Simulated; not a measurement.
# Cd2Sb2Ca, a composed functional: a self-consistent calculation at fixed positions

Program: an electronic-structure code (development build), plane waves with its own PAW datasets. The cell is strained, with displaced atoms. It was generated, and needn't be a real material.

## Input

Lengths are in Å, energies in eV and positions fractional. Keys for the starting density, mixing and convergence are left out.

```yaml
crystal:
  lattice:
    - [2.35341, 4.154553, -0.030424]
    - [-2.349421, 4.15225, 0.016728]
    - [-0.077052, -0.012922, 7.807187]
  atoms:
    - { symbol: Cd, position: [0.326358, 0.346989, 0.632649] }
    - { symbol: Cd, position: [0.700553, 0.602088, 0.387959] }
    - { symbol: Sb, position: [0.338627, 0.33006, 0.233066] }
    - { symbol: Sb, position: [0.677977, 0.663749, 0.757005] }
    - { symbol: Ca, position: [0.025954, 0.993764, 0.9746] }
kpoints:
  mp_grid: { grid: [3, 3, 1], shift: [0, 0, 0] }
magnetization:
  spin_polarized: false
scf:
  occupations: { method: fermi_dirac, width: 0.0395 }
hamiltonian:
  pseudopotentials: { kind: paw }
  xc:
    exchange: pbe
    correlation: pbe
    exx: { coeff: 0.357, omega: 0.266 }
basis:
  ecutwfc: 420
```

## Result

The hybrid ran on the mesh above. Its free energy and density were then corrected to a 5×5×3 mesh, by adding the change that a PBE run showed between the two meshes.

- Free energy: -31321.2437 eV per cell, -6264.2487 eV per atom (its zero depends on the PAW datasets)
- Valence electrons: 80
- k-points at the start of the run: 5
- Spin: not polarised

Electrons near each atom are the smooth valence density's integral over a sphere (radii in Å: Cd 1.40, Sb 1.40, Ca 1.40). The spheres may overlap, only waves up to 11 Å⁻¹ are summed, and the values aren't ionic charges.

| Atom | Electrons |
|---|---|
| Cd 1 | 18.64 |
| Cd 2 | 18.65 |
| Sb 3 | 13.15 |
| Sb 4 | 13.24 |
| Ca 5 | 8.29 |

Long-wave Fourier components of the smooth valence density, as its integral over the cell times exp(-iG·r), in electrons:

| h k l | d, Å | Re | Im |
|---|---|---|---|
| 0 0 1 | 7.806 | -16.0 | 3.09 |
| 1 1 0 | 4.153 | -17.3 | -1.43 |
| 1 0 0 | 4.094 | -16.1 | 0.48 |
| 0 1 0 | 4.090 | -26.0 | -3.41 |
| 0 0 2 | 3.903 | -13.9 | 0.67 |
| 1 1 -1 | 3.672 | 15.2 | 3.28 |
| 1 1 1 | 3.662 | 12.6 | 0.08 |
| 1 0 -1 | 3.654 | 12.3 | -3.24 |
| 0 1 1 | 3.647 | 17.6 | 3.18 |
| 0 1 -1 | 3.600 | 23.1 | -0.92 |
| 1 0 1 | 3.597 | 14.9 | -3.73 |
| 1 0 -2 | 2.852 | 38.6 | -2.61 |
| 1 1 -2 | 2.849 | -12.4 | -7.84 |
| 0 1 2 | 2.846 | -8.09 | 1.78 |

This state isn't known to be the ground state.
